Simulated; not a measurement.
# PrFe2P2, a composed functional: a self-consistent calculation at fixed positions

Program: an electronic-structure code (development build), plane waves with its own PAW datasets. The cell is a crystal's, with a point defect. It was generated, and needn't be a real material.

## Input

Lengths are in Å, energies in eV and positions fractional. Keys for the starting density, mixing and convergence are left out.

```yaml
crystal:
  lattice:
    - [0.01596, 3.917745, -0.07294]
    - [3.902374, 0.01596, -0.003922]
    - [1.964313, 2.062546, -5.111217]
  atoms:
    - { symbol: Pr, position: [0.984661, 0.992694, 0.002092] }
    - { symbol: Fe, position: [0.733036, 0.247115, 0.502464] }
    - { symbol: P, position: [0.250728, 0.748569, 0.491972] }
    - { symbol: P, position: [0.377, 0.363473, 0.247003] }
    - { symbol: Fe, position: [0.627818, 0.632814, 0.764735] }
kpoints:
  mp_grid: { grid: [5, 5, 4], shift: [0.0, 0.0, 0.5] }
magnetization:
  spin_polarized: false
scf:
  occupations: { method: fermi_dirac, width: 0.0104 }
  lower_state_search: "off"
hamiltonian:
  pseudopotentials: { kind: paw }
  xc: { exchange: rpw86, correlation: lda }
basis:
  ecutwfc: 420
```

## Result

- Free energy: -17695.6324 eV per cell, -3539.1265 eV per atom (its zero depends on the PAW datasets)
- Energy extrapolated to zero smearing: -17695.6294 eV per cell
- Valence electrons: 55
- k-points at the start of the run: 50
- Spin: not polarised

Electrons near each atom are the smooth valence density's integral over a sphere (radii in Å: Pr 1.40, Fe 1.40, P 1.39). The spheres may overlap, only waves up to 11 Å⁻¹ are summed, and the values aren't ionic charges.

| Atom | Electrons |
|---|---|
| Pr 1 | 10.55 |
| Fe 2 | 16.00 |
| P 3 | 4.90 |
| P 4 | 5.06 |
| Fe 5 | 16.05 |

Long-wave Fourier components of the smooth valence density, as the integral over the cell of the density times exp(-iG·r), in electrons:

| h k l | d, Å | Re | Im |
|---|---|---|---|
| 0 0 1 | 5.070 | -6.83 | 10.5 |
| 1 0 1 | 3.700 | -3.59 | -15.7 |
| 0 1 1 | 3.644 | -4.87 | 4.44 |
| 0 1 0 | 3.640 | -2.85 | -2.37 |
| 1 0 0 | 3.608 | -4.93 | 18.2 |
| 1 1 1 | 2.775 | 4.80 | -2.28 |
| 1 -1 0 | 2.753 | 4.88 | -0.50 |
| 1 0 2 | 2.607 | 10.5 | 1.66 |
| 0 1 2 | 2.557 | 10.3 | -17.0 |
| 0 1 -1 | 2.553 | 11.9 | 16.3 |
| 0 0 2 | 2.535 | 4.32 | 1.57 |
| 1 0 -1 | 2.513 | 12.9 | -1.63 |
| 1 1 2 | 2.463 | 17.8 | 10.2 |
| 1 -1 1 | 2.445 | 15.6 | 9.91 |

This state isn't known to be the ground state. Spin polarisation was switched off, and a magnetic state may lie much lower.
